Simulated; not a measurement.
# TmO6Ho2As, r2SCAN: a self-consistent calculation at fixed positions

Program: an electronic-structure code (development build), plane waves with its own PAW datasets. The cell is a known structure type with other elements put in, at an estimated volume. It was generated, and needn't be a real material.

## Input

Lengths are in Å, energies in eV and positions fractional. Keys for the starting density, mixing and convergence are left out.

```yaml
crystal:
  lattice:
    - [0.0, 4.055209, 4.055209]
    - [4.055209, 0.0, 4.055209]
    - [4.055209, 4.055209, 0.0]
  atoms:
    - { symbol: Tm, position: [0.5, 0.5, 0.5] }
    - { symbol: O, position: [0.75, 0.25, 0.25] }
    - { symbol: O, position: [0.25, 0.75, 0.25] }
    - { symbol: O, position: [0.25, 0.75, 0.75] }
    - { symbol: O, position: [0.75, 0.25, 0.75] }
    - { symbol: O, position: [0.25, 0.25, 0.75] }
    - { symbol: O, position: [0.75, 0.75, 0.25] }
    - { symbol: Ho, position: [0.25, 0.25, 0.25] }
    - { symbol: Ho, position: [0.75, 0.75, 0.75] }
    - { symbol: As, position: [0.0, 0.0, 0.0] }
kpoints:
  mp_grid: { grid: [4, 4, 4], shift: [0.0, 0.0, 0.0] }
magnetization:
  spin_polarized: false
scf:
  occupations: { method: fermi_dirac }
  lower_state_search: standard
hamiltonian:
  pseudopotentials: { kind: paw }
  xc: r2scan
basis:
  ecutwfc: 500
```

## Result

- Free energy: -43862.3577 eV per cell, -4386.2358 eV per atom (its zero depends on the PAW datasets)
- Energy extrapolated to zero smearing: -43861.8227 eV per cell
- Valence electrons: 116
- k-points at the start of the run: 36 (the crystal's symmetry wasn't imposed)
- Spin: not polarised

Electrons near each atom are the smooth valence density's integral over a sphere (radii in Å: Tm 1.40, O 0.95, Ho 1.40, As 1.40). The spheres may overlap, only waves up to 11 Å⁻¹ are summed, and the values aren't ionic charges.

| Atom | Electrons |
|---|---|
| Tm 1 | 21.96 |
| O 2 | 5.72 |
| O 3 | 5.72 |
| O 4 | 5.72 |
| O 5 | 5.72 |
| O 6 | 5.72 |
| O 7 | 5.72 |
| Ho 8 | 18.70 |
| Ho 9 | 18.70 |
| As 10 | 14.51 |

Long-wave Fourier components of the smooth valence density, as its integral over the cell times exp(-iG·r), in electrons:

| h k l | d, Å | Re | Im |
|---|---|---|---|
| 0 0 1 | 4.683 | -6.96 | 0.00 |
| 0 1 0 | 4.683 | -6.97 | 0.00 |
| 1 0 0 | 4.683 | -6.96 | 0.00 |
| 1 1 1 | 4.683 | -6.96 | 0.00 |
| 0 1 1 | 4.055 | 8.27 | 0.00 |
| 1 0 1 | 4.055 | 8.27 | 0.00 |
| 1 1 0 | 4.055 | 8.27 | 0.00 |
| 0 1 -1 | 2.868 | 42.4 | 0.00 |
| 1 0 -1 | 2.868 | 42.4 | 0.00 |
| 1 1 2 | 2.868 | 42.4 | 0.00 |
| 1 2 1 | 2.868 | 42.4 | 0.00 |
| 1 -1 0 | 2.868 | 42.4 | 0.00 |
| 2 1 1 | 2.868 | 42.4 | 0.00 |
| 0 1 2 | 2.445 | -5.20 | 0.00 |

This state isn't known to be the ground state.
